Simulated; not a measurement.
# S8Pd2P2Na2, r2SCAN: a self-consistent calculation at fixed positions

Program: an electronic-structure code (development build), plane waves with its own PAW datasets. The cell is a crystal's, with a point defect. It was generated, and needn't be a real material. It carries a charge of +1 e.

## Input

Lengths are in Å, energies in eV and positions fractional. Keys for the starting density, mixing and convergence are left out.

```yaml
crystal:
  lattice:
    - [-0.047374, 7.47518, 0.06686]
    - [7.319003, -0.047374, -0.014774]
    - [3.648179, 3.65795, -6.034027]
  atoms:
    - { symbol: S, position: [0.313436, 0.50832, 0.716198] }
    - { symbol: S, position: [0.48736, 0.996248, 0.719587] }
    - { symbol: Pd, position: [0.009499, 0.806315, 0.723199] }
    - { symbol: S, position: [0.802048, 0.290588, 0.710052] }
    - { symbol: S, position: [0.198454, 0.708469, 0.281657] }
    - { symbol: S, position: [0.01581, 0.206302, 0.274236] }
    - { symbol: S, position: [0.502654, 0.007467, 0.28177] }
    - { symbol: S, position: [0.706178, 0.521156, 0.264339] }
    - { symbol: Pd, position: [0.002767, 0.485661, 0.006708] }
    - { symbol: S, position: [0.50007, 0.997665, 0.003726] }
    - { symbol: P, position: [0.253466, 0.744187, 0.514492] }
    - { symbol: P, position: [0.742437, 0.234476, 0.511296] }
    - { symbol: Na, position: [0.257891, 0.240505, 0.491094] }
    - { symbol: Na, position: [0.753515, 0.738526, 0.511486] }
kpoints:
  mp_grid: { grid: [3, 3, 3], shift: [0.0, 0.0, 0.5] }
magnetization:
  spin_polarized: false
scf:
  occupations: { method: fermi_dirac }
  lower_state_search: "off"
hamiltonian:
  pseudopotentials: { kind: paw }
  xc: r2scan
total_charge: 1
basis:
  ecutwfc: 500
```

## Result

- Free energy: -25722.2649 eV per cell, -1837.3046 eV per atom (its zero depends on the PAW datasets)
- Energy extrapolated to zero smearing: -25722.1598 eV per cell
- Valence electrons: 111
- k-points at the start of the run: 14
- Spin: not polarised

Electrons near each atom are the smooth valence density's integral over a sphere (radii in Å: S 1.32, Pd 1.40, P 1.39, Na 1.40). The spheres may overlap, only waves up to 11 Å⁻¹ are summed, and the values aren't ionic charges.

| Atom | Electrons |
|---|---|
| S 1 | 5.53 |
| S 2 | 5.53 |
| Pd 3 | 17.50 |
| S 4 | 5.43 |
| S 5 | 5.26 |
| S 6 | 5.42 |
| S 7 | 5.46 |
| S 8 | 5.28 |
| Pd 9 | 17.56 |
| S 10 | 5.28 |
| P 11 | 5.76 |
| P 12 | 5.39 |
| Na 13 | 8.17 |
| Na 14 | 8.15 |

Long-wave Fourier components of the smooth valence density, as the integral over the cell of the density times exp(-iG·r), in electrons:

| h k l | d, Å | Re | Im |
|---|---|---|---|
| 1 0 0 | 6.413 | 21.8 | -1.94 |
| 1 0 1 | 6.310 | 10.1 | 10.2 |
| 0 1 1 | 6.276 | -23.7 | 1.67 |
| 0 1 0 | 6.254 | -6.73 | 9.77 |
| 0 0 1 | 6.059 | -11.8 | 10.6 |
| 1 -1 0 | 5.263 | -19.8 | -10.3 |
| 1 1 1 | 5.196 | -33.6 | 4.48 |
| 1 -1 -1 | 4.004 | -34.2 | 1.57 |
| 1 1 0 | 3.964 | -19.6 | 7.48 |
| 1 -1 1 | 3.943 | -15.5 | 6.62 |
| 1 1 2 | 3.925 | -27.9 | -10.9 |
| 2 0 1 | 3.737 | 25.8 | 7.67 |
| 0 2 1 | 3.659 | 22.0 | -4.43 |
| 1 0 -1 | 3.581 | 8.56 | -8.50 |

This state isn't known to be the ground state.
